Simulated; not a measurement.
# Ba2FeWO6, BLYP: a self-consistent calculation at fixed positions

Program: an electronic-structure code (development build), plane waves with its own PAW datasets. The cell is a known structure type with other elements put in, then strained and with its atoms displaced. It was generated, and needn't be a real material.

## Input

Lengths are in Å, energies in eV and positions fractional. Keys for the starting density, mixing and convergence are left out.

```yaml
crystal:
  lattice:
    - [-0.132666, 4.062926, 4.021171]
    - [4.008168, 0.01696, 3.871545]
    - [3.957259, 3.86239, 0.06787]
  atoms:
    - { symbol: Ba, position: [0.25799, 0.241026, 0.251918] }
    - { symbol: Ba, position: [0.75457, 0.743264, 0.749947] }
    - { symbol: Fe, position: [0.49932, 0.502409, 0.49749] }
    - { symbol: W, position: [0.002519, 0.00726, 0.993644] }
    - { symbol: O, position: [0.745326, 0.246225, 0.240716] }
    - { symbol: O, position: [0.239713, 0.758922, 0.244351] }
    - { symbol: O, position: [0.256703, 0.753163, 0.74511] }
    - { symbol: O, position: [0.752574, 0.242127, 0.762149] }
    - { symbol: O, position: [0.24259, 0.223241, 0.763409] }
    - { symbol: O, position: [0.749954, 0.767243, 0.242658] }
kpoints:
  mp_grid: { grid: [4, 4, 4], shift: [0.5, 0.0, 0.0] }
magnetization:
  spin_polarized: false
scf:
  occupations: { method: fermi_dirac, width: 0.0496 }
  lower_state_search: "off"
hamiltonian:
  pseudopotentials: { kind: paw }
  xc: blyp
basis:
  ecutwfc: 420
```

## Result

- Free energy: -30257.8761 eV per cell, -3025.7876 eV per atom (its zero depends on the PAW datasets)
- Energy extrapolated to zero smearing: -30257.8761 eV per cell
- Valence electrons: 86
- k-points at the start of the run: 32
- Spin: not polarised

Electrons near each atom are the smooth valence density's integral over a sphere (radii in Å: Ba 1.40, Fe 1.40, W 1.40, O 0.95). The spheres may overlap, only waves up to 11 Å⁻¹ are summed, and the values aren't ionic charges.

| Atom | Electrons |
|---|---|
| Ba 1 | 7.47 |
| Ba 2 | 7.47 |
| Fe 3 | 15.98 |
| W 4 | 13.63 |
| O 5 | 5.75 |
| O 6 | 5.77 |
| O 7 | 5.74 |
| O 8 | 5.78 |
| O 9 | 5.86 |
| O 10 | 5.78 |

Long-wave Fourier components of the smooth valence density, as its integral over the cell times exp(-iG·r), in electrons:

| h k l | d, Å | Re | Im |
|---|---|---|---|
| 1 0 0 | 4.771 | -3.23 | -0.17 |
| 1 1 1 | 4.568 | -1.09 | -0.17 |
| 0 1 0 | 4.534 | -1.14 | -0.15 |
| 0 0 1 | 4.459 | -2.16 | 0.13 |
| 0 1 1 | 4.045 | 21.9 | -1.13 |
| 1 0 1 | 3.947 | 21.9 | 1.35 |
| 1 1 0 | 3.907 | 22.0 | -1.17 |
| 1 -1 0 | 2.891 | 15.5 | -0.37 |
| 2 1 1 | 2.856 | 15.4 | -0.81 |
| 1 0 -1 | 2.837 | 15.2 | -0.25 |
| 1 2 1 | 2.785 | 15.1 | -1.17 |
| 1 1 2 | 2.763 | 14.7 | -0.09 |
| 0 1 -1 | 2.704 | 14.4 | -1.48 |
| 1 -1 -1 | 2.483 | -4.49 | -0.08 |

This state isn't known to be the ground state.
